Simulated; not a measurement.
# Co2F6K2, r2SCAN: a self-consistent calculation at fixed positions

Program: an electronic-structure code (development build), plane waves with its own PAW datasets. The cell is a known structure type with other elements put in, at an estimated volume. It was generated, and needn't be a real material.

## Input

Lengths are in Å, energies in eV and positions fractional. Keys for the starting density, mixing and convergence are left out.

```yaml
crystal:
  lattice:
    - [4.21712241, 0.0, 0.0]
    - [0.0, 4.21712241, 0.0]
    - [0.0, 0.0, 8.43424483]
  symmetry: { detect: false, time_reversal: true }
  atoms:
    - { symbol: Co, position: [0.0, 0.0, 0.0], spin: 3.0 }
    - { symbol: Co, position: [0.0, 0.0, 0.5], spin: -3.0 }
    - { symbol: F, position: [0.5, 0.0, 0.0] }
    - { symbol: F, position: [0.5, 0.0, 0.5] }
    - { symbol: F, position: [0.0, 0.5, 0.0] }
    - { symbol: F, position: [0.0, 0.5, 0.5] }
    - { symbol: F, position: [0.0, 0.0, 0.25] }
    - { symbol: F, position: [0.0, 0.0, 0.75] }
    - { symbol: K, position: [0.5, 0.5, 0.25] }
    - { symbol: K, position: [0.5, 0.5, 0.75] }
kpoints:
  mp_grid: { grid: [4, 4, 2], shift: [0.0, 0.0, 0.5] }
magnetization:
  spin_polarized: true
scf:
  occupations: { method: fermi_dirac }
hamiltonian:
  pseudopotentials: { kind: paw }
  xc: r2scan
basis:
  ecutwfc: 500
```

## Result

- Free energy: -18214.8997 eV per cell, -1821.4900 eV per atom (its zero depends on the PAW datasets)
- Energy extrapolated to zero smearing: -18214.8995 eV per cell
- Valence electrons: 94
- k-points at the start of the run: 16
- Spin: collinear
- Total spin moment of the cell: about 0.0 μB

Electrons near each atom are the smooth valence density's integral over a sphere (radii in Å: Co 1.39, F 0.96, K 1.40). The spheres may overlap, only waves up to 11 Å⁻¹ are summed, and the values aren't ionic charges. The spin moments are the program's own, from other spheres that don't overlap.

| Atom | Electrons | Spin moment, μB |
|---|---|---|
| Co 1 | 16.11 | 2.65 |
| Co 2 | 16.11 | -2.65 |
| F 3 | 6.72 | 0.06 |
| F 4 | 6.72 | -0.06 |
| F 5 | 6.72 | 0.06 |
| F 6 | 6.72 | -0.06 |
| F 7 | 6.72 | 0.00 |
| F 8 | 6.72 | 0.00 |
| K 9 | 7.82 | 0.00 |
| K 10 | 7.82 | 0.00 |

Long-wave Fourier components of the smooth valence density, as its integral over the cell times exp(-iG·r), in electrons:

| h k l | d, Å | Re | Im |
|---|---|---|---|
| 0 0 2 | 4.217 | 27.9 | 0.00 |
| 0 1 0 | 4.217 | 27.9 | 0.00 |
| 1 0 0 | 4.217 | 27.9 | 0.00 |
| 1 0 1 | 3.772 | -0.02 | 0.00 |
| 1 0 -1 | 3.772 | 0.02 | 0.00 |
| 0 1 2 | 2.982 | 23.7 | 0.00 |
| 0 1 -2 | 2.982 | 23.6 | 0.00 |
| 1 0 2 | 2.982 | 23.7 | 0.00 |
| 1 0 -2 | 2.982 | 23.7 | 0.00 |
| 1 1 0 | 2.982 | 23.7 | 0.00 |
| 1 -1 0 | 2.982 | 23.7 | 0.00 |
| 1 1 1 | 2.811 | -0.04 | 0.00 |
| 1 1 -1 | 2.811 | -0.03 | 0.00 |
| 1 -1 1 | 2.811 | 0.03 | 0.00 |

This state isn't known to be the ground state.
